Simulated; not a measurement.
# Ru2Lu2, PBE: a self-consistent calculation at fixed positions

Program: an electronic-structure code (development build), plane waves with its own PAW datasets. The cell is strained, with displaced atoms. It was generated, and needn't be a real material.

## Input

Lengths are in Å, energies in eV and positions fractional. Keys for the starting density, mixing and convergence are left out.

```yaml
crystal:
  lattice:
    - [6.665649, 0.136741, 0.145916]
    - [0.06837, 3.380689, -6.7e-05]
    - [0.072958, -6.7e-05, 3.32083]
  atoms:
    - { symbol: Ru, position: [0.286546, 0.415596, 0.490697] }
    - { symbol: Ru, position: [0.724015, 0.304056, 0.477223] }
    - { symbol: Lu, position: [0.065058, 0.988179, 0.94957] }
    - { symbol: Lu, position: [0.496107, 0.925898, 0.983128] }
kpoints:
  mp_grid: { grid: [3, 5, 5], shift: [0.5, 0.5, 0.0] }
magnetization:
  spin_polarized: false
scf:
  occupations: { method: fermi_dirac }
  lower_state_search: "off"
hamiltonian:
  pseudopotentials: { kind: paw }
  xc: pbe
basis:
  ecutwfc: 420
```

## Result

- Free energy: -41222.0545 eV per cell, -10305.5136 eV per atom (its zero depends on the PAW datasets)
- Energy extrapolated to zero smearing: -41221.9837 eV per cell
- Valence electrons: 82
- k-points at the start of the run: 38
- Spin: not polarised

Electrons near each atom are the smooth valence density's integral over a sphere (radii in Å: Ru 1.40, Lu 1.40). The spheres may overlap, only waves up to 11 Å⁻¹ are summed, and the values aren't ionic charges.

| Atom | Electrons |
|---|---|
| Ru 1 | 15.41 |
| Ru 2 | 15.10 |
| Lu 3 | 23.17 |
| Lu 4 | 23.41 |

Long-wave Fourier components of the smooth valence density, as the integral over the cell of the density times exp(-iG·r), in electrons:

| h k l | d, Å | Re | Im |
|---|---|---|---|
| 1 0 0 | 6.657 | -7.52 | -9.43 |
| 0 1 0 | 3.379 | 22.0 | -5.93 |
| 2 0 0 | 3.328 | 11.1 | -11.1 |
| 0 0 1 | 3.318 | 14.4 | 5.49 |
| 1 1 0 | 3.063 | 7.76 | -6.16 |
| 1 0 1 | 3.023 | 4.67 | -3.56 |
| 1 -1 0 | 2.964 | -2.10 | 1.71 |
| 1 0 -1 | 2.919 | -1.39 | -10.3 |
| 2 1 0 | 2.421 | 31.6 | 5.44 |
| 2 0 1 | 2.403 | 41.3 | -4.32 |
| 0 1 -1 | 2.369 | 37.9 | 11.6 |
| 0 1 1 | 2.366 | 33.4 | 24.9 |
| 2 -1 0 | 2.324 | 30.7 | -28.8 |
| 2 0 -1 | 2.300 | 33.5 | -15.9 |

This state isn't known to be the ground state.
